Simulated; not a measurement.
# S6P2Hg2, PBE with spin-orbit coupling: a self-consistent calculation at fixed positions

Program: an electronic-structure code (development build), plane waves with its own PAW datasets. The cell is strained, with displaced atoms. It was generated, and needn't be a real material.

## Input

Lengths are in Å, energies in eV and positions fractional. Keys for the starting density, mixing and convergence are left out.

```yaml
crystal:
  lattice:
    - [6.440524, -0.017006, 0.001016]
    - [-3.157063, 5.469725, 0.053571]
    - [-1.978818, -1.88452, 6.591913]
  atoms:
    - { symbol: S, position: [0.024185, 0.321986, 0.193222] }
    - { symbol: S, position: [0.902333, 0.632164, 0.79844] }
    - { symbol: S, position: [0.299498, 0.218145, 0.737948] }
    - { symbol: S, position: [0.693759, 0.750274, 0.269916] }
    - { symbol: S, position: [0.499255, 0.117697, 0.273569] }
    - { symbol: S, position: [0.477569, 0.812448, 0.6873] }
    - { symbol: P, position: [0.396493, 0.458874, 0.344] }
    - { symbol: P, position: [0.522499, 0.557251, 0.667572] }
    - { symbol: Hg, position: [0.89498, 0.260074, 0.675215] }
    - { symbol: Hg, position: [0.119013, 0.717118, 0.349239] }
kpoints:
  mp_grid: { grid: [4, 4, 3], shift: [0.0, 0.5, 0.0] }
magnetization:
  noncollinear: true
  spin_orbit: true
scf:
  occupations: { method: fermi_dirac, width: 0.012 }
hamiltonian:
  pseudopotentials: { kind: paw_fr }
  xc: pbe
basis:
  ecutwfc: 420
```

## Result

- Free energy: -34630.5594 eV per cell, -3463.0559 eV per atom (its zero depends on the PAW datasets)
- Energy extrapolated to zero smearing: -34630.5594 eV per cell
- Valence electrons: 86
- k-points at the start of the run: 24
- Spin: spinor wavefunctions, with every site's spin moment under 0.01 μB

Electrons near each atom are the smooth valence density's integral over a sphere (radii in Å: S 1.32, P 1.39, Hg 1.40). The spheres may overlap, only waves up to 11 Å⁻¹ are summed, and the values aren't ionic charges.

| Atom | Electrons |
|---|---|
| S 1 | 5.50 |
| S 2 | 5.34 |
| S 3 | 5.29 |
| S 4 | 5.26 |
| S 5 | 5.03 |
| S 6 | 5.80 |
| P 7 | 5.10 |
| P 8 | 5.86 |
| Hg 9 | 18.49 |
| Hg 10 | 18.59 |

Long-wave Fourier components of the smooth valence density, as the integral over the cell of the density times exp(-iG·r), in electrons:

| h k l | d, Å | Re | Im |
|---|---|---|---|
| 0 0 1 | 6.611 | -23.1 | 1.29 |
| 1 -1 0 | 5.490 | -17.7 | 4.97 |
| 0 1 0 | 5.265 | -10.1 | 0.50 |
| 1 0 0 | 5.177 | 15.5 | -1.49 |
| 1 0 -1 | 5.087 | 9.76 | 2.33 |
| 0 1 -1 | 4.785 | -18.2 | -3.64 |
| 1 -1 -1 | 4.481 | 21.9 | -4.76 |
| 1 -1 1 | 4.006 | -3.36 | 0.98 |
| 0 1 1 | 3.670 | 21.5 | -3.06 |
| 1 0 1 | 3.498 | -17.6 | 3.58 |
| 1 0 -2 | 3.415 | -19.4 | -3.99 |
| 0 0 2 | 3.305 | -29.2 | 0.78 |
| 0 1 -2 | 3.210 | 25.4 | 6.15 |
| 1 1 -1 | 3.168 | -29.9 | -3.52 |

This state isn't known to be the ground state.
